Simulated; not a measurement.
# LaS2Rb, r2SCAN: a self-consistent calculation at fixed positions

Program: an electronic-structure code (development build), plane waves with its own PAW datasets. The cell is disordered. It was generated, and needn't be a real material.

## Input

Lengths are in Å, energies in eV and positions fractional. Keys for the starting density, mixing and convergence are left out.

```yaml
crystal:
  lattice:
    - [5.212907, 0.454687, 0.364237]
    - [-0.222417, 4.802746, 0.125751]
    - [0.118315, 0.370681, 5.090646]
  atoms:
    - { symbol: La, position: [0.433559, 0.832472, 0.473625] }
    - { symbol: S, position: [0.107199, 0.861808, 0.013414] }
    - { symbol: S, position: [0.935013, 0.132718, 0.466656] }
    - { symbol: Rb, position: [0.701704, 0.362933, 0.972069] }
kpoints:
  mp_grid: { grid: [4, 4, 4], shift: [0.5, 0.0, 0.0] }
magnetization:
  spin_polarized: false
scf:
  occupations: { method: methfessel_paxton, width: 0.0232 }
  lower_state_search: "off"
hamiltonian:
  pseudopotentials: { kind: paw }
  xc: r2scan
basis:
  ecutwfc: 500
```

## Result

- Free energy: -11358.2150 eV per cell, -2839.5537 eV per atom (its zero depends on the PAW datasets)
- Energy extrapolated to zero smearing: -11358.2150 eV per cell
- Valence electrons: 32
- k-points at the start of the run: 32
- Spin: not polarised

Electrons near each atom are the smooth valence density's integral over a sphere (radii in Å: La 1.40, S 1.32, Rb 1.40). The spheres may overlap, only waves up to 11 Å⁻¹ are summed, and the values aren't ionic charges.

| Atom | Electrons |
|---|---|
| La 1 | 8.08 |
| S 2 | 5.21 |
| S 3 | 5.28 |
| Rb 4 | 7.52 |

Long-wave Fourier components of the smooth valence density, as its integral over the cell times exp(-iG·r), in electrons:

| h k l | d, Å | Re | Im |
|---|---|---|---|
| 1 0 0 | 5.217 | -0.39 | 2.22 |
| 0 0 1 | 5.058 | -0.45 | -1.37 |
| 0 1 0 | 4.784 | 5.32 | 1.30 |
| 1 0 1 | 3.817 | 1.72 | 2.88 |
| 0 1 1 | 3.651 | -4.92 | -4.71 |
| 1 1 0 | 3.586 | 10.8 | -7.92 |
| 1 0 -1 | 3.470 | 3.53 | 3.40 |
| 1 -1 0 | 3.469 | -5.67 | -1.34 |
| 0 1 -1 | 3.324 | -6.48 | -1.36 |
| 1 1 1 | 3.132 | 4.06 | 4.21 |
| 1 -1 -1 | 2.868 | -0.99 | -10.2 |
| 1 -1 1 | 2.854 | 1.49 | -10.1 |
| 1 1 -1 | 2.754 | 4.36 | 3.21 |
| 2 0 0 | 2.608 | 0.79 | -0.15 |

This state isn't known to be the ground state.
